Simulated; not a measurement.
# Ni2Ta2N2, r2SCAN: a self-consistent calculation at fixed positions

Program: an electronic-structure code (development build), plane waves with its own PAW datasets. The cell is a known structure type with other elements put in, at an estimated volume. It was generated, and needn't be a real material.

## Input

Lengths are in Å, energies in eV and positions fractional. Keys for the starting density, mixing and convergence are left out.

```yaml
crystal:
  lattice:
    - [2.95971257, 0.0, 0.0]
    - [0.0, 2.95971257, 0.0]
    - [0.0, 0.0, 7.49294303]
  atoms:
    - { symbol: Ni, position: [0.0, 0.5, 0.9] }
    - { symbol: Ni, position: [0.5, 0.0, 0.1] }
    - { symbol: Ta, position: [0.0, 0.5, 0.335] }
    - { symbol: Ta, position: [0.5, 0.0, 0.665] }
    - { symbol: "N", position: [0.0, 0.5, 0.617] }
    - { symbol: "N", position: [0.5, 0.0, 0.383] }
kpoints:
  mp_grid: { grid: [6, 6, 3], shift: [0.0, 0.0, 0.0] }
magnetization:
  spin_polarized: false
scf:
  occupations: { method: fermi_dirac }
  lower_state_search: "off"
hamiltonian:
  pseudopotentials: { kind: paw }
  xc: r2scan
basis:
  ecutwfc: 500
```

## Result

- Free energy: -32353.0656 eV per cell, -5392.1776 eV per atom (its zero depends on the PAW datasets)
- Energy extrapolated to zero smearing: -32353.0317 eV per cell
- Valence electrons: 72
- k-points at the start of the run: 20
- Spin: not polarised

Electrons near each atom are the smooth valence density's integral over a sphere (radii in Å: Ni 1.38, Ta 1.40, N 1.02). The spheres may overlap, only waves up to 11 Å⁻¹ are summed, and the values aren't ionic charges.

| Atom | Electrons |
|---|---|
| Ni 1 | 17.81 |
| Ni 2 | 17.81 |
| Ta 3 | 11.77 |
| Ta 4 | 11.77 |
| N 5 | 5.26 |
| N 6 | 5.26 |

Long-wave Fourier components of the smooth valence density, as its integral over the cell times exp(-iG·r), in electrons:

| h k l | d, Å | Re | Im |
|---|---|---|---|
| 0 0 1 | 7.493 | 9.19 | 0.00 |
| 0 0 2 | 3.747 | 2.16 | 0.00 |
| 0 1 1 | 2.753 | 0.00 | -9.44 |
| 0 1 -1 | 2.753 | 0.00 | 9.44 |
| 1 0 1 | 2.753 | 0.00 | 9.44 |
| 1 0 -1 | 2.753 | 0.00 | -9.44 |
| 0 0 3 | 2.498 | 5.95 | 0.00 |
| 0 1 2 | 2.322 | 0.00 | -25.1 |
| 0 1 -2 | 2.322 | 0.00 | 25.1 |
| 1 0 2 | 2.322 | 0.00 | 25.1 |
| 1 0 -2 | 2.322 | 0.00 | -25.1 |
| 1 1 0 | 2.093 | -33.8 | 0.00 |
| 1 -1 0 | 2.093 | -33.8 | 0.00 |
| 1 1 1 | 2.016 | -10.2 | 0.00 |

This state isn't known to be the ground state.
